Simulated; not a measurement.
# Co2Br6, HSE06: a self-consistent calculation at fixed positions

Program: an electronic-structure code (development build), plane waves with its own PAW datasets. The cell is a known structure type with other elements put in, then strained and with its atoms displaced. It was generated, and needn't be a real material.

## Input

Lengths are in Å, energies in eV and positions fractional. Keys for the starting density, mixing and convergence are left out.

```yaml
crystal:
  lattice:
    - [6.578799, 0.040432, -0.027273]
    - [-3.254384, 5.661784, -0.003863]
    - [-0.024631, -0.018249, 5.949373]
  atoms:
    - { symbol: Co, position: [0.057543, 0.009725, 0.023262] }
    - { symbol: Co, position: [0.959496, 0.939296, 0.516446] }
    - { symbol: Br, position: [0.266756, 0.280226, 0.218406] }
    - { symbol: Br, position: [0.986636, 0.333619, 0.78664] }
    - { symbol: Br, position: [0.649515, 0.987707, 0.285863] }
    - { symbol: Br, position: [0.747077, 0.717873, 0.781347] }
    - { symbol: Br, position: [0.022309, 0.697731, 0.221402] }
    - { symbol: Br, position: [0.313277, 0.976955, 0.716073] }
kpoints:
  mp_grid: { grid: [2, 2, 2], shift: [0, 0, 0] }
magnetization:
  spin_polarized: false
scf:
  occupations: { method: fermi_dirac, width: 0.0811 }
hamiltonian:
  pseudopotentials: { kind: paw }
  xc: hse06
basis:
  ecutwfc: 420
```

## Result

The hybrid ran on the mesh above. Its free energy and density were then corrected to a 3×3×3 mesh, by adding the change that a PBE run showed between the two meshes.

- Free energy: -26958.4916 eV per cell, -3369.8115 eV per atom (its zero depends on the PAW datasets)
- Valence electrons: 76
- k-points at the start of the run: 8
- Spin: not polarised

Electrons near each atom are the smooth valence density's integral over a sphere (radii in Å: Co 1.39, Br 1.40). The spheres may overlap, only waves up to 11 Å⁻¹ are summed, and the values aren't ionic charges.

| Atom | Electrons |
|---|---|
| Co 1 | 16.98 |
| Co 2 | 16.45 |
| Br 3 | 6.43 |
| Br 4 | 5.96 |
| Br 5 | 5.98 |
| Br 6 | 6.26 |
| Br 7 | 6.08 |
| Br 8 | 5.98 |

Long-wave Fourier components of the smooth valence density, as its integral over the cell times exp(-iG·r), in electrons:

| h k l | d, Å | Re | Im |
|---|---|---|---|
| 0 0 1 | 5.949 | 1.95 | -0.68 |
| 1 0 0 | 5.724 | 33.9 | -2.41 |
| 0 1 0 | 5.682 | 33.7 | 6.27 |
| 1 -1 0 | 5.663 | 29.2 | -7.27 |
| 1 0 -1 | 4.146 | 5.29 | -9.30 |
| 0 1 -1 | 4.121 | -0.41 | -4.82 |
| 1 -1 -1 | 4.110 | 0.55 | -1.29 |
| 1 0 1 | 4.104 | -1.08 | -7.65 |
| 0 1 1 | 4.096 | -3.56 | -8.07 |
| 1 -1 1 | 4.093 | 1.82 | -3.39 |
| 1 1 0 | 3.300 | 11.0 | 2.23 |
| 2 -1 0 | 3.289 | 16.5 | -7.09 |
| 1 -2 0 | 3.265 | 14.7 | -9.62 |
| 0 0 2 | 2.975 | 8.60 | -5.87 |

This state isn't known to be the ground state.
